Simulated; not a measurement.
# In4Se6, a composed functional: a self-consistent calculation at fixed positions

Program: an electronic-structure code (development build), plane waves with its own PAW datasets. The cell is a known structure type with other elements put in, at an estimated volume. It was generated, and needn't be a real material.

## Input

Lengths are in Å, energies in eV and positions fractional. Keys for the starting density, mixing and convergence are left out.

```yaml
crystal:
  lattice:
    - [6.786762, 0.0, 0.0]
    - [-3.393381, 5.877516, 0.0]
    - [-3.393381, 1.959172, 6.058196]
  atoms:
    - { symbol: In, position: [0.355, 0.645, 0.065] }
    - { symbol: In, position: [0.145, 0.855, 0.435] }
    - { symbol: In, position: [0.645, 0.355, 0.935] }
    - { symbol: In, position: [0.855, 0.145, 0.565] }
    - { symbol: Se, position: [0.56, 0.75, 0.75] }
    - { symbol: Se, position: [0.25, 0.06, 0.75] }
    - { symbol: Se, position: [0.94, 0.44, 0.75] }
    - { symbol: Se, position: [0.44, 0.25, 0.25] }
    - { symbol: Se, position: [0.75, 0.94, 0.25] }
    - { symbol: Se, position: [0.06, 0.56, 0.25] }
kpoints:
  mp_grid: { grid: [2, 2, 2], shift: [0, 0, 0] }
magnetization:
  spin_polarized: false
scf:
  occupations: { method: fermi_dirac }
hamiltonian:
  pseudopotentials: { kind: paw }
  xc:
    exchange: pbe
    correlation: pbe
    exx: [{ coeff: 0.185, omega: 0.711 }, { coeff: 0.137 }]
basis:
  ecutwfc: 420
```

## Result

The hybrid ran on the mesh above. Its free energy and density were then corrected to a 3×3×3 mesh, by adding the change that a PBE run showed between the two meshes.

- Free energy: -55226.2781 eV per cell, -5522.6278 eV per atom (its zero depends on the PAW datasets)
- Valence electrons: 148
- k-points at the start of the run: 4
- Spin: not polarised

Electrons near each atom are the smooth valence density's integral over a sphere (radii in Å: In 1.40, Se 1.40). The spheres may overlap, only waves up to 11 Å⁻¹ are summed, and the values aren't ionic charges.

| Atom | Electrons |
|---|---|
| In 1 | 11.43 |
| In 2 | 11.43 |
| In 3 | 11.43 |
| In 4 | 11.43 |
| Se 5 | 15.14 |
| Se 6 | 15.14 |
| Se 7 | 15.14 |
| Se 8 | 15.14 |
| Se 9 | 15.14 |
| Se 10 | 15.14 |

Long-wave Fourier components of the smooth valence density, as the integral over the cell of the density times exp(-iG·r), in electrons:

| h k l | d, Å | Re | Im |
|---|---|---|---|
| 1 0 -1 | 4.935 | -17.3 | 0.00 |
| 0 1 1 | 4.935 | -17.3 | 0.00 |
| 1 -1 0 | 4.935 | -17.3 | 0.00 |
| 0 1 -1 | 3.595 | -23.6 | 0.00 |
| 1 0 1 | 3.595 | -23.6 | 0.00 |
| 1 -1 -2 | 3.595 | -23.6 | 0.00 |
| 2 -1 -1 | 3.393 | -1.39 | 0.00 |
| 1 1 0 | 3.393 | -1.39 | 0.00 |
| 1 -2 -1 | 3.393 | -1.39 | 0.00 |
| 0 0 2 | 3.029 | -45.0 | 0.00 |
| 2 -1 -2 | 2.961 | 55.1 | 0.00 |
| 1 1 1 | 2.961 | 55.1 | 0.00 |
| 1 1 -1 | 2.961 | -55.1 | 0.00 |
| 1 -2 0 | 2.961 | 55.1 | 0.00 |

This state isn't known to be the ground state.
